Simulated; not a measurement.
# Cu2Be4, PBE0: a self-consistent calculation at fixed positions

Program: an electronic-structure code (development build), plane waves with its own PAW datasets. The cell is a known structure type with other elements put in, at an estimated volume. It was generated, and needn't be a real material.

## Input

Lengths are in Å, energies in eV and positions fractional. Keys for the starting density, mixing and convergence are left out.

```yaml
crystal:
  lattice:
    - [0.0, 0.0, 4.274006]
    - [2.658437, -2.658437, 2.137003]
    - [2.658437, 2.658437, -2.137003]
  atoms:
    - { symbol: Cu, position: [0.25, 0.0, 0.0] }
    - { symbol: Cu, position: [0.75, 0.0, 0.0] }
    - { symbol: Be, position: [0.6581, 0.5, 0.8162] }
    - { symbol: Be, position: [0.1581, 0.1838, 0.5] }
    - { symbol: Be, position: [0.3419, 0.5, 0.1838] }
    - { symbol: Be, position: [0.8419, 0.8162, 0.5] }
kpoints:
  mp_grid: { grid: [4, 3, 3], shift: [0, 0, 0] }
magnetization:
  spin_polarized: false
scf:
  occupations: { method: fermi_dirac }
hamiltonian:
  pseudopotentials: { kind: paw }
  xc: pbe0
basis:
  ecutwfc: 420
```

## Result

The hybrid ran on the mesh above. Its free energy and density were then corrected to a 5×5×5 mesh, by adding the change that a PBE run showed between the two meshes.

- Free energy: -13617.8182 eV per cell, -2269.6364 eV per atom (its zero depends on the PAW datasets)
- Valence electrons: 46
- k-points at the start of the run: 14
- Spin: not polarised

Electrons near each atom are the smooth valence density's integral over a sphere (radii in Å: Cu 1.40, Be 1.31). The spheres may overlap, only waves up to 11 Å⁻¹ are summed, and the values aren't ionic charges.

| Atom | Electrons |
|---|---|
| Cu 1 | 19.55 |
| Cu 2 | 19.55 |
| Be 3 | 1.96 |
| Be 4 | 1.96 |
| Be 5 | 1.96 |
| Be 6 | 1.96 |

Long-wave Fourier components of the smooth valence density, as the integral over the cell of the density times exp(-iG·r), in electrons:

| h k l | d, Å | Re | Im |
|---|---|---|---|
| 0 0 1 | 3.760 | 30.9 | 0.00 |
| 0 1 0 | 3.760 | 30.9 | 0.00 |
| 0 1 1 | 2.658 | 26.8 | 0.00 |
| 0 1 -1 | 2.658 | 26.8 | 0.00 |
| 2 1 -1 | 2.137 | -23.4 | 0.00 |
| 1 0 1 | 2.078 | -0.13 | 0.00 |
| 1 0 -2 | 2.078 | 0.13 | 0.00 |
| 1 1 1 | 2.078 | 0.12 | 0.00 |
| 1 1 -2 | 2.078 | -0.14 | 0.00 |
| 1 2 0 | 2.078 | -0.13 | 0.00 |
| 1 2 -1 | 2.078 | 0.14 | 0.00 |
| 1 -1 0 | 2.078 | 0.13 | 0.00 |
| 1 -1 -1 | 2.078 | -0.12 | 0.00 |
| 0 0 2 | 1.880 | 21.3 | 0.00 |

This state isn't known to be the ground state.
